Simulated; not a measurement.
# BaLu2CoO5, BLYP: a self-consistent calculation at fixed positions

Program: an electronic-structure code (development build), plane waves with its own PAW datasets. The cell is a known structure type with other elements put in, at an estimated volume. It was generated, and needn't be a real material.

## Input

Lengths are in Å, energies in eV and positions fractional. Keys for the starting density, mixing and convergence are left out.

```yaml
crystal:
  lattice:
    - [0.0, 5.805466, 0.0]
    - [3.756951, 0.0, 0.0]
    - [1.878476, 2.902733, -5.7456]
  atoms:
    - { symbol: Ba, position: [0.0, 0.0, 0.0] }
    - { symbol: Lu, position: [0.7038, 0.2038, 0.5924] }
    - { symbol: Lu, position: [0.2962, 0.7962, 0.4076] }
    - { symbol: Co, position: [0.5, 0.5, 0.0] }
    - { symbol: O, position: [0.5, 0.0, 0.0] }
    - { symbol: O, position: [0.107, 0.348, 0.304] }
    - { symbol: O, position: [0.589, 0.348, 0.304] }
    - { symbol: O, position: [0.893, 0.652, 0.696] }
    - { symbol: O, position: [0.411, 0.652, 0.696] }
kpoints:
  mp_grid: { grid: [4, 5, 3], shift: [0.0, 0.0, 0.5] }
magnetization:
  spin_polarized: false
scf:
  occupations: { method: gaussian, width: 0.2896 }
  lower_state_search: "off"
hamiltonian:
  pseudopotentials: { kind: paw }
  xc: blyp
basis:
  ecutwfc: 420
```

## Result

- Free energy: -43473.2635 eV per cell, -4830.3626 eV per atom (its zero depends on the PAW datasets)
- Energy extrapolated to zero smearing: -43473.1521 eV per cell
- Valence electrons: 107
- k-points at the start of the run: 31
- Spin: not polarised

Electrons near each atom are the smooth valence density's integral over a sphere (radii in Å: Ba 1.40, Lu 1.40, Co 1.39, O 0.95). The spheres may overlap, only waves up to 11 Å⁻¹ are summed, and the values aren't ionic charges.

| Atom | Electrons |
|---|---|
| Ba 1 | 7.34 |
| Lu 2 | 22.98 |
| Lu 3 | 22.98 |
| Co 4 | 17.02 |
| O 5 | 5.79 |
| O 6 | 5.67 |
| O 7 | 5.67 |
| O 8 | 5.67 |
| O 9 | 5.67 |

Long-wave Fourier components of the smooth valence density, as its integral over the cell times exp(-iG·r), in electrons:

| h k l | d, Å | Re | Im |
|---|---|---|---|
| 0 0 1 | 5.746 | -16.1 | 0.00 |
| 1 0 0 | 5.182 | -27.1 | 0.00 |
| 1 0 1 | 5.182 | -27.1 | 0.00 |
| 0 1 0 | 3.571 | -4.87 | 0.00 |
| 0 1 1 | 3.571 | -4.87 | 0.00 |
| 1 0 2 | 3.197 | 14.5 | 0.00 |
| 1 0 -1 | 3.197 | 14.5 | 0.00 |
| 1 1 1 | 3.154 | -22.6 | 0.00 |
| 1 -1 0 | 3.154 | -22.6 | 0.00 |
| 2 0 1 | 2.903 | 35.9 | 0.00 |
| 0 0 2 | 2.873 | 19.5 | 0.00 |
| 1 1 0 | 2.765 | 37.8 | 0.00 |
| 1 1 2 | 2.765 | 37.8 | 0.00 |
| 1 -1 1 | 2.765 | 37.8 | 0.00 |

This state isn't known to be the ground state.
